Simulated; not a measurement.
# F6VHf, a composed functional: a self-consistent calculation at fixed positions

Program: an electronic-structure code (development build), plane waves with its own PAW datasets. The cell is a slab in vacuum. It was generated, and needn't be a real material.

## Input

Lengths are in Å, energies in eV and positions fractional. Keys for the starting density, mixing and convergence are left out.

```yaml
crystal:
  lattice:
    - [5.572195, 0.0, 0.0]
    - [2.795663, 4.838648, 0.0]
    - [0.0, 0.0, 20.61225174]
  atoms:
    - { symbol: F, position: [0.791812, 0.270054, 0.42032566] }
    - { symbol: F, position: [0.470441, 0.952467, 0.53413451] }
    - { symbol: F, position: [0.304759, 0.788932, 0.4123761] }
    - { symbol: F, position: [0.987065, 0.447653, 0.53077539] }
    - { symbol: F, position: [0.510953, 0.450022, 0.53818912] }
    - { symbol: F, position: [0.778887, 0.807341, 0.42391748] }
    - { symbol: V, position: [0.62248, 0.630735, 0.47218623] }
    - { symbol: Hf, position: [0.277105, 0.315362, 0.5876239] }
kpoints:
  mp_grid: { grid: [4, 4, 1], shift: [0.0, 0.0, 0.0] }
magnetization:
  spin_polarized: true
scf:
  occupations: { method: cold, width: 0.01 }
hamiltonian:
  pseudopotentials: { kind: paw }
  xc: { exchange: { rpw86: 0.32, pbe: 0.68 }, correlation: pbe }
efield:
  axis: 3
  dipole_correction: true
basis:
  ecutwfc: 420
```

## Result

- Free energy: -23527.6736 eV per cell, -2940.9592 eV per atom (its zero depends on the PAW datasets)
- Energy extrapolated to zero smearing: -23527.6736 eV per cell
- Valence electrons: 81
- k-points at the start of the run: 10
- Spin: collinear
- Total spin moment of the cell: about 2.1 μB

Electrons near each atom are the smooth valence density's integral over a sphere (radii in Å: F 0.96, V 1.40, Hf 1.40). The spheres may overlap, only waves up to 11 Å⁻¹ are summed, and the values aren't ionic charges. The spin moments are the program's own, from other spheres that don't overlap.

| Atom | Electrons | Spin moment, μB |
|---|---|---|
| F 1 | 6.55 | -0.03 |
| F 2 | 6.72 | 0.00 |
| F 3 | 6.56 | -0.01 |
| F 4 | 6.80 | 0.00 |
| F 5 | 6.73 | 0.00 |
| F 6 | 6.58 | -0.03 |
| V 7 | 12.45 | 1.01 |
| Hf 8 | 24.12 | 0.13 |

Long-wave Fourier components of the smooth valence density, as its integral over the cell times exp(-iG·r), in electrons:

| h k l | d, Å | Re | Im |
|---|---|---|---|
| 0 0 1 | 20.612 | -73.1 | 5.28 |
| 0 0 2 | 10.306 | 52.0 | -8.60 |
| 0 0 3 | 6.871 | -24.6 | 9.29 |
| 0 0 4 | 5.153 | -1.01 | -8.03 |
| 0 1 0 | 4.839 | -18.5 | -8.39 |
| 1 1 0 | 4.833 | -17.6 | -5.29 |
| 1 0 0 | 4.825 | -16.6 | -7.76 |
| 0 1 1 | 4.711 | 32.1 | 0.28 |
| 0 1 -1 | 4.711 | 2.38 | 12.3 |
| 1 1 1 | 4.705 | 7.07 | -7.01 |
| 1 1 -1 | 4.705 | 24.2 | 19.6 |
| 1 0 1 | 4.698 | 30.7 | 2.83 |
| 1 0 -1 | 4.698 | 0.70 | 7.60 |
| 0 1 2 | 4.380 | -39.0 | 9.20 |

This state isn't known to be the ground state.
